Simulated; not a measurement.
# Ti2Os2, PBE with spin-orbit coupling: a self-consistent calculation at fixed positions

Program: an electronic-structure code (development build), plane waves with its own PAW datasets. The cell is strained, with displaced atoms. It was generated, and needn't be a real material.

## Input

Lengths are in Å, energies in eV and positions fractional. Keys for the starting density, mixing and convergence are left out.

```yaml
crystal:
  lattice:
    - [6.194326, -0.013938, 0.000336]
    - [-0.006969, 3.102968, 0.001504]
    - [0.000168, 0.001504, 3.123016]
  atoms:
    - { symbol: Ti, position: [0.257303, 0.501704, 0.50609], spin: 1, spin_axis: [5.0e-05, 0.00048, 1.0] }
    - { symbol: Ti, position: [0.750881, 0.506213, 0.468354], spin: 1, spin_axis: [5.0e-05, 0.00048, 1.0] }
    - { symbol: Os, position: [0.002534, 0.007886, 0.991603], spin: 2, spin_axis: [5.0e-05, 0.00048, 1.0] }
    - { symbol: Os, position: [0.50354, 0.011554, 0.009007], spin: 2, spin_axis: [5.0e-05, 0.00048, 1.0] }
kpoints:
  mp_grid: { grid: [3, 6, 6], shift: [0.0, 0.0, 0.0] }
magnetization:
  noncollinear: true
  spin_orbit: true
scf:
  occupations: { method: fermi_dirac }
hamiltonian:
  pseudopotentials: { kind: paw_fr }
  xc: pbe
basis:
  ecutwfc: 420
```

## Result

- Free energy: -27829.8371 eV per cell, -6957.4593 eV per atom (its zero depends on the PAW datasets)
- Energy extrapolated to zero smearing: -27829.8200 eV per cell
- Valence electrons: 56
- k-points at the start of the run: 108
- Spin: spinor wavefunctions, with every site's spin moment under 0.01 μB

Electrons near each atom are the smooth valence density's integral over a sphere (radii in Å: Ti 1.40, Os 1.40). The spheres may overlap, only waves up to 11 Å⁻¹ are summed, and the values aren't ionic charges.

| Atom | Electrons |
|---|---|
| Ti 1 | 11.28 |
| Ti 2 | 11.30 |
| Os 3 | 14.91 |
| Os 4 | 14.96 |

Long-wave Fourier components of the smooth valence density, as its integral over the cell times exp(-iG·r), in electrons:

| h k l | d, Å | Re | Im |
|---|---|---|---|
| 1 0 0 | 6.194 | -0.41 | 0.10 |
| 0 0 1 | 3.123 | 3.95 | -1.26 |
| 0 1 0 | 3.103 | 3.75 | -0.78 |
| 2 0 0 | 3.097 | 3.78 | 0.06 |
| 1 0 1 | 2.789 | 1.92 | 1.08 |
| 1 0 -1 | 2.788 | -1.36 | -0.73 |
| 1 -1 0 | 2.779 | 0.47 | -0.14 |
| 1 1 0 | 2.769 | 0.10 | 0.24 |
| 0 1 1 | 2.202 | 22.6 | -0.16 |
| 0 1 -1 | 2.200 | 22.5 | -1.82 |
| 2 0 1 | 2.199 | 22.5 | -0.18 |
| 2 0 -1 | 2.199 | 22.5 | -1.83 |
| 2 -1 0 | 2.197 | 22.6 | -0.01 |
| 2 1 0 | 2.187 | 22.4 | -1.98 |

This state isn't known to be the ground state.
